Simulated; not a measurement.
# Sm3In3Fe3, r2SCAN: a self-consistent calculation at fixed positions

Program: an electronic-structure code (development build), plane waves with its own PAW datasets. The cell is a known structure type with other elements put in, then strained and with its atoms displaced. It was generated, and needn't be a real material.

## Input

Lengths are in Å, energies in eV and positions fractional. Keys for the starting density, mixing and convergence are left out.

```yaml
crystal:
  lattice:
    - [3.783873, 6.690203, 0.010663]
    - [-3.78701, 6.692014, 0.022551]
    - [-0.007344, 0.011846, 4.665244]
  atoms:
    - { symbol: Sm, position: [0.567525, 0.441209, 0.994132] }
    - { symbol: Sm, position: [0.443659, 0.990934, 0.000647] }
    - { symbol: Sm, position: [0.993879, 0.576525, 0.992113] }
    - { symbol: In, position: [0.011213, 0.997446, 0.001668] }
    - { symbol: Fe, position: [0.241847, 0.777137, 0.491134] }
    - { symbol: Fe, position: [0.77417, 0.976091, 0.516544] }
    - { symbol: Fe, position: [0.002311, 0.251406, 0.490583] }
    - { symbol: In, position: [0.333458, 0.319878, 0.511326] }
    - { symbol: In, position: [0.657896, 0.659632, 0.478139] }
kpoints:
  mp_grid: { grid: [3, 3, 4], shift: [0.0, 0.5, 0.0] }
magnetization:
  spin_polarized: false
scf:
  occupations: { method: methfessel_paxton, width: 0.1299 }
hamiltonian:
  pseudopotentials: { kind: paw }
  xc: r2scan
basis:
  ecutwfc: 500
```

## Result

- Free energy: -55046.0775 eV per cell, -6116.2308 eV per atom (its zero depends on the PAW datasets)
- Energy extrapolated to zero smearing: -55046.0859 eV per cell
- Valence electrons: 135
- k-points at the start of the run: 19
- Spin: not polarised

Electrons near each atom are the smooth valence density's integral over a sphere (radii in Å: Sm 1.40, In 1.40, Fe 1.40). The spheres may overlap, only waves up to 11 Å⁻¹ are summed, and the values aren't ionic charges.

| Atom | Electrons |
|---|---|
| Sm 1 | 13.62 |
| Sm 2 | 13.64 |
| Sm 3 | 13.61 |
| In 4 | 11.44 |
| Fe 5 | 15.14 |
| Fe 6 | 15.09 |
| Fe 7 | 15.13 |
| In 8 | 11.53 |
| In 9 | 11.62 |

Long-wave Fourier components of the smooth valence density, as its integral over the cell times exp(-iG·r), in electrons:

| h k l | d, Å | Re | Im |
|---|---|---|---|
| 1 1 0 | 6.691 | 3.29 | -3.81 |
| 0 1 0 | 6.591 | 6.23 | 3.67 |
| 1 0 0 | 6.588 | 5.61 | -0.08 |
| 0 0 1 | 4.665 | -15.7 | 0.05 |
| 1 2 0 | 3.844 | 2.91 | 11.7 |
| 2 1 0 | 3.842 | 1.53 | -6.45 |
| 1 1 1 | 3.836 | -7.25 | 0.88 |
| 1 1 -1 | 3.818 | 1.02 | 2.26 |
| 0 1 1 | 3.817 | -4.19 | 1.35 |
| 1 0 -1 | 3.808 | -5.14 | 1.27 |
| 1 0 1 | 3.807 | -6.46 | 0.98 |
| 0 1 -1 | 3.799 | -6.79 | 0.02 |
| 1 -1 0 | 3.785 | 6.63 | 5.12 |
| 2 2 0 | 3.345 | 9.36 | -6.18 |

This state isn't known to be the ground state.
